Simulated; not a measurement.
# Cr4O4Cl4, r2SCAN: a self-consistent calculation at fixed positions

Program: an electronic-structure code (development build), plane waves with its own PAW datasets. The cell is a known structure type with other elements put in, at an estimated volume. It was generated, and needn't be a real material.

## Input

Lengths are in Å, energies in eV and positions fractional. Keys for the starting density, mixing and convergence are left out.

```yaml
crystal:
  lattice:
    - [3.80994974, 8.07709312, 0.0]
    - [0.0, 8.07709312, 3.35275609]
    - [3.80994974, 0.0, 3.35275609]
  atoms:
    - { symbol: Cr, position: [0.2985, 0.7985, 0.7015] }
    - { symbol: Cr, position: [0.7985, 0.2985, 0.2015] }
    - { symbol: Cr, position: [0.2015, 0.7015, 0.2985] }
    - { symbol: Cr, position: [0.7015, 0.2015, 0.7985] }
    - { symbol: O, position: [0.4585, 0.4585, 0.5415] }
    - { symbol: O, position: [0.9585, 0.9585, 0.0415] }
    - { symbol: O, position: [0.0415, 0.0415, 0.4585] }
    - { symbol: O, position: [0.5415, 0.5415, 0.9585] }
    - { symbol: Cl, position: [0.1525, 0.1525, 0.8475] }
    - { symbol: Cl, position: [0.6525, 0.6525, 0.3475] }
    - { symbol: Cl, position: [0.3475, 0.3475, 0.1525] }
    - { symbol: Cl, position: [0.8475, 0.8475, 0.6525] }
kpoints:
  mp_grid: { grid: [4, 4, 4], shift: [0.5, 0.5, 0.0] }
magnetization:
  spin_polarized: true
scf:
  occupations: { method: fermi_dirac }
hamiltonian:
  pseudopotentials: { kind: paw }
  xc: r2scan
basis:
  ecutwfc: 500
```

## Result

- Free energy: -20151.3973 eV per cell, -1679.2831 eV per atom (its zero depends on the PAW datasets)
- Energy extrapolated to zero smearing: -20151.3973 eV per cell
- Valence electrons: 108
- k-points at the start of the run: 32 (the crystal's symmetry wasn't imposed)
- Spin: collinear
- Total spin moment of the cell: about 0.0 μB

Electrons near each atom are the smooth valence density's integral over a sphere (radii in Å: Cr 1.40, O 0.95, Cl 1.28). The spheres may overlap, only waves up to 11 Å⁻¹ are summed, and the values aren't ionic charges. The spin moments are the program's own, from other spheres that don't overlap.

| Atom | Electrons | Spin moment, μB |
|---|---|---|
| Cr 1 | 13.67 | -2.34 |
| Cr 2 | 13.67 | 2.34 |
| Cr 3 | 13.67 | -2.34 |
| Cr 4 | 13.67 | 2.34 |
| O 5 | 5.75 | 0.00 |
| O 6 | 5.75 | 0.00 |
| O 7 | 5.75 | 0.00 |
| O 8 | 5.75 | 0.00 |
| Cl 9 | 6.25 | 0.00 |
| Cl 10 | 6.25 | 0.00 |
| Cl 11 | 6.25 | 0.00 |
| Cl 12 | 6.25 | 0.00 |

Long-wave Fourier components of the smooth valence density, as its integral over the cell times exp(-iG·r), in electrons:

| h k l | d, Å | Re | Im |
|---|---|---|---|
| 1 1 0 | 8.077 | 53.9 | 0.00 |
| 2 2 0 | 4.038 | 10.3 | 0.00 |
| 0 1 -1 | 3.446 | 0.00 | -28.7 |
| 2 1 1 | 3.446 | 0.00 | -28.7 |
| 1 0 -1 | 3.097 | 0.00 | 16.8 |
| 1 2 1 | 3.097 | 0.00 | 16.8 |
| 1 2 -1 | 2.771 | 0.00 | -10.8 |
| 3 2 1 | 2.771 | 0.00 | -10.8 |
| 3 3 0 | 2.692 | 1.31 | 0.00 |
| 2 1 -1 | 2.580 | 0.00 | 52.1 |
| 2 3 1 | 2.580 | 0.00 | 52.1 |
| 1 -1 0 | 2.517 | -6.67 | 0.00 |
| 1 1 2 | 2.517 | -6.64 | 0.00 |
| 0 2 0 | 2.403 | -15.9 | 0.00 |

This state isn't known to be the ground state.
